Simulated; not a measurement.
# Tl4Ca2O8, r2SCAN: a self-consistent calculation at fixed positions

Program: an electronic-structure code (development build), plane waves with its own PAW datasets. The cell is strained, with displaced atoms. It was generated, and needn't be a real material.

## Input

Lengths are in Å, energies in eV and positions fractional. Keys for the starting density, mixing and convergence are left out.

```yaml
crystal:
  lattice:
    - [3.148827, 0.098049, 0.013994]
    - [1.411928, -5.216602, -0.012289]
    - [-0.044098, -0.036672, -10.308933]
  atoms:
    - { symbol: Tl, position: [0.380664, 0.269293, 0.930015] }
    - { symbol: Tl, position: [0.660846, 0.713603, 0.429048] }
    - { symbol: Tl, position: [0.6312, 0.721159, 0.073132] }
    - { symbol: Tl, position: [0.376695, 0.269893, 0.566985] }
    - { symbol: Ca, position: [0.097929, 0.799341, 0.755366] }
    - { symbol: Ca, position: [0.899107, 0.210341, 0.256093] }
    - { symbol: O, position: [0.272083, 0.428722, 0.372992] }
    - { symbol: O, position: [0.733455, 0.584589, 0.871794] }
    - { symbol: O, position: [0.722899, 0.576583, 0.624915] }
    - { symbol: O, position: [0.2982, 0.439657, 0.13798] }
    - { symbol: O, position: [0.986707, 0.985123, 0.0012] }
    - { symbol: O, position: [0.99644, 0.998914, 0.506968] }
    - { symbol: O, position: [0.441372, 0.081095, 0.752519] }
    - { symbol: O, position: [0.563274, 0.914929, 0.251729] }
kpoints:
  mp_grid: { grid: [6, 4, 2], shift: [0.0, 0.0, 0.5] }
magnetization:
  spin_polarized: false
scf:
  occupations: { method: fermi_dirac }
  lower_state_search: "off"
hamiltonian:
  pseudopotentials: { kind: paw }
  xc: r2scan
basis:
  ecutwfc: 500
```

## Result

- Free energy: -54023.8862 eV per cell, -3858.8490 eV per atom (its zero depends on the PAW datasets)
- Energy extrapolated to zero smearing: -54023.8857 eV per cell
- Valence electrons: 120
- k-points at the start of the run: 24
- Spin: not polarised

Electrons near each atom are the smooth valence density's integral over a sphere (radii in Å: Tl 1.40, Ca 1.40, O 0.95). The spheres may overlap, only waves up to 11 Å⁻¹ are summed, and the values aren't ionic charges.

| Atom | Electrons |
|---|---|
| Tl 1 | 11.39 |
| Tl 2 | 11.51 |
| Tl 3 | 11.54 |
| Tl 4 | 11.48 |
| Ca 5 | 8.91 |
| Ca 6 | 8.86 |
| O 7 | 5.74 |
| O 8 | 5.68 |
| O 9 | 5.68 |
| O 10 | 5.68 |
| O 11 | 5.71 |
| O 12 | 5.71 |
| O 13 | 5.78 |
| O 14 | 5.77 |

Long-wave Fourier components of the smooth valence density, as its integral over the cell times exp(-iG·r), in electrons:

| h k l | d, Å | Re | Im |
|---|---|---|---|
| 0 0 1 | 10.309 | -0.57 | -0.56 |
| 0 1 0 | 5.258 | -1.40 | 1.22 |
| 0 0 2 | 5.154 | 8.54 | 0.99 |
| 0 1 1 | 4.697 | 0.93 | 3.49 |
| 0 1 -1 | 4.671 | 0.61 | -0.49 |
| 0 1 2 | 3.693 | -4.20 | -0.05 |
| 0 1 -2 | 3.668 | -5.39 | 0.13 |
| 0 0 3 | 3.436 | -1.50 | 1.13 |
| 1 0 0 | 3.065 | -12.0 | 2.25 |
| 1 1 0 | 2.962 | -13.1 | 1.81 |
| 1 0 -1 | 2.946 | -6.86 | -0.55 |
| 1 0 1 | 2.930 | 4.40 | 0.03 |
| 0 1 3 | 2.885 | 27.1 | -0.03 |
| 0 1 -3 | 2.868 | -25.3 | -1.40 |

This state isn't known to be the ground state.
